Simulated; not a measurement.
# Tl3F6Bi, a composed functional: a self-consistent calculation at fixed positions

Program: an electronic-structure code (development build), plane waves with its own PAW datasets. The cell is a known structure type with other elements put in, then strained and with its atoms displaced. It was generated, and needn't be a real material.

## Input

Lengths are in Å, energies in eV and positions fractional. Keys for the starting density, mixing and convergence are left out.

```yaml
crystal:
  lattice:
    - [0.081188, 4.407608, 4.503813]
    - [4.439, 0.011955, 4.573046]
    - [4.445064, 4.482906, 0.005891]
  atoms:
    - { symbol: Tl, position: [0.502868, 0.503615, 0.497079] }
    - { symbol: Tl, position: [0.251089, 0.250246, 0.259151] }
    - { symbol: Tl, position: [0.759294, 0.735468, 0.755268] }
    - { symbol: F, position: [0.763014, 0.229256, 0.237101] }
    - { symbol: F, position: [0.224244, 0.775735, 0.241619] }
    - { symbol: F, position: [0.230874, 0.770731, 0.770664] }
    - { symbol: F, position: [0.763897, 0.235859, 0.768532] }
    - { symbol: F, position: [0.230011, 0.232478, 0.783098] }
    - { symbol: F, position: [0.76568, 0.759017, 0.237209] }
    - { symbol: Bi, position: [0.997659, 0.001265, 0.999004] }
kpoints:
  mp_grid: { grid: [4, 4, 4], shift: [0.0, 0.0, 0.5] }
magnetization:
  spin_polarized: false
scf:
  occupations: { method: methfessel_paxton, width: 0.1101 }
  lower_state_search: "off"
hamiltonian:
  pseudopotentials: { kind: paw }
  xc: { exchange: rpw86, correlation: vwn5 }
basis:
  ecutwfc: 420
```

## Result

- Free energy: -52400.8982 eV per cell, -5240.0898 eV per atom (its zero depends on the PAW datasets)
- Energy extrapolated to zero smearing: -52400.8982 eV per cell
- Valence electrons: 96
- k-points at the start of the run: 32
- Spin: not polarised

Electrons near each atom are the smooth valence density's integral over a sphere (radii in Å: Tl 1.40, F 0.96, Bi 1.40). The spheres may overlap, only waves up to 11 Å⁻¹ are summed, and the values aren't ionic charges.

| Atom | Electrons |
|---|---|
| Tl 1 | 11.33 |
| Tl 2 | 11.10 |
| Tl 3 | 11.10 |
| F 4 | 6.78 |
| F 5 | 6.77 |
| F 6 | 6.79 |
| F 7 | 6.78 |
| F 8 | 6.75 |
| F 9 | 6.75 |
| Bi 10 | 13.21 |

Long-wave Fourier components of the smooth valence density, as its integral over the cell times exp(-iG·r), in electrons:

| h k l | d, Å | Re | Im |
|---|---|---|---|
| 1 1 1 | 5.186 | 5.44 | 0.28 |
| 0 0 1 | 5.176 | 5.37 | -0.30 |
| 0 1 0 | 5.165 | 4.76 | 0.07 |
| 1 0 0 | 5.060 | 6.14 | 0.43 |
| 1 1 0 | 4.535 | 14.5 | -0.77 |
| 1 0 1 | 4.438 | 14.5 | 0.90 |
| 0 1 1 | 4.400 | 14.4 | -1.09 |
| 0 1 -1 | 3.195 | 19.6 | 0.24 |
| 1 2 1 | 3.185 | 19.4 | -0.85 |
| 1 1 2 | 3.156 | 19.2 | -0.96 |
| 2 1 1 | 3.149 | 19.1 | -0.78 |
| 1 0 -1 | 3.131 | 19.2 | -0.53 |
| 1 -1 0 | 3.094 | 18.9 | -2.03 |
| 1 2 0 | 2.740 | 1.83 | 0.23 |

This state isn't known to be the ground state.
